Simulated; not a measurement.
# SeAs2O6, PBE: a self-consistent calculation at fixed positions

Program: an electronic-structure code (development build), plane waves with its own PAW datasets. The cell is a crystal's, with a point defect. It was generated, and needn't be a real material.

## Input

Lengths are in Å, energies in eV and positions fractional. Keys for the starting density, mixing and convergence are left out.

```yaml
crystal:
  lattice:
    - [4.626451, -0.088894, 0.040843]
    - [-2.39021, 4.130476, -0.000573]
    - [0.04198, 0.023557, 4.708742]
  atoms:
    - { symbol: Se, position: [0.001066, 0.001596, 0.991461] }
    - { symbol: As, position: [0.32797, 0.672679, 0.505685] }
    - { symbol: As, position: [0.681499, 0.336597, 0.502238] }
    - { symbol: O, position: [0.392337, 0.991003, 0.296602] }
    - { symbol: O, position: [0.006106, 0.382939, 0.295005] }
    - { symbol: O, position: [0.594096, 0.619077, 0.305308] }
    - { symbol: O, position: [0.01871, 0.642088, 0.695996] }
    - { symbol: O, position: [0.635964, 0.007906, 0.707727] }
    - { symbol: O, position: [0.354846, 0.373701, 0.681276] }
kpoints:
  mp_grid: { grid: [5, 5, 4], shift: [0.0, 0.0, 0.0] }
magnetization:
  spin_polarized: true
scf:
  occupations: { method: fermi_dirac }
hamiltonian:
  pseudopotentials: { kind: paw }
  xc: pbe
total_charge: 1
basis:
  ecutwfc: 420
```

## Result

- Free energy: -18585.5211 eV per cell, -2065.0579 eV per atom (its zero depends on the PAW datasets)
- Energy extrapolated to zero smearing: -18585.4882 eV per cell
- Valence electrons: 81
- k-points at the start of the run: 51
- Spin: collinear
- Total spin moment of the cell: about 0.9 μB

Electrons near each atom are the smooth valence density's integral over a sphere (radii in Å: Se 1.40, As 1.40, O 0.95). The spheres may overlap, only waves up to 11 Å⁻¹ are summed, and the values aren't ionic charges. The spin moments are the program's own, from other spheres that don't overlap.

| Atom | Electrons | Spin moment, μB |
|---|---|---|
| Se 1 | 14.37 | 0.37 |
| As 2 | 18.57 | 0.00 |
| As 3 | 17.15 | 0.01 |
| O 4 | 5.89 | 0.02 |
| O 5 | 5.94 | 0.03 |
| O 6 | 5.90 | 0.02 |
| O 7 | 6.01 | 0.03 |
| O 8 | 5.86 | 0.03 |
| O 9 | 5.89 | 0.02 |

Long-wave Fourier components of the smooth valence density, as its integral over the cell times exp(-iG·r), in electrons:

| h k l | d, Å | Re | Im |
|---|---|---|---|
| 0 0 1 | 4.708 | -21.4 | 0.98 |
| 1 -1 0 | 4.091 | -5.40 | 2.19 |
| 0 1 0 | 4.084 | -3.04 | 0.63 |
| 1 0 0 | 3.959 | -2.32 | -1.13 |
| 1 -1 1 | 3.105 | 22.8 | 0.37 |
| 0 1 1 | 3.101 | 22.3 | 0.71 |
| 1 -1 -1 | 3.072 | 22.0 | -1.11 |
| 0 1 -1 | 3.069 | 22.5 | -1.57 |
| 1 0 1 | 3.061 | 21.1 | 2.23 |
| 1 0 -1 | 3.000 | 20.5 | -1.31 |
| 1 -2 0 | 2.386 | 14.5 | 0.53 |
| 0 0 2 | 2.354 | 8.37 | -0.43 |
| 2 -1 0 | 2.312 | 15.1 | -1.84 |
| 1 1 0 | 2.308 | 15.7 | 0.14 |

This state isn't known to be the ground state.
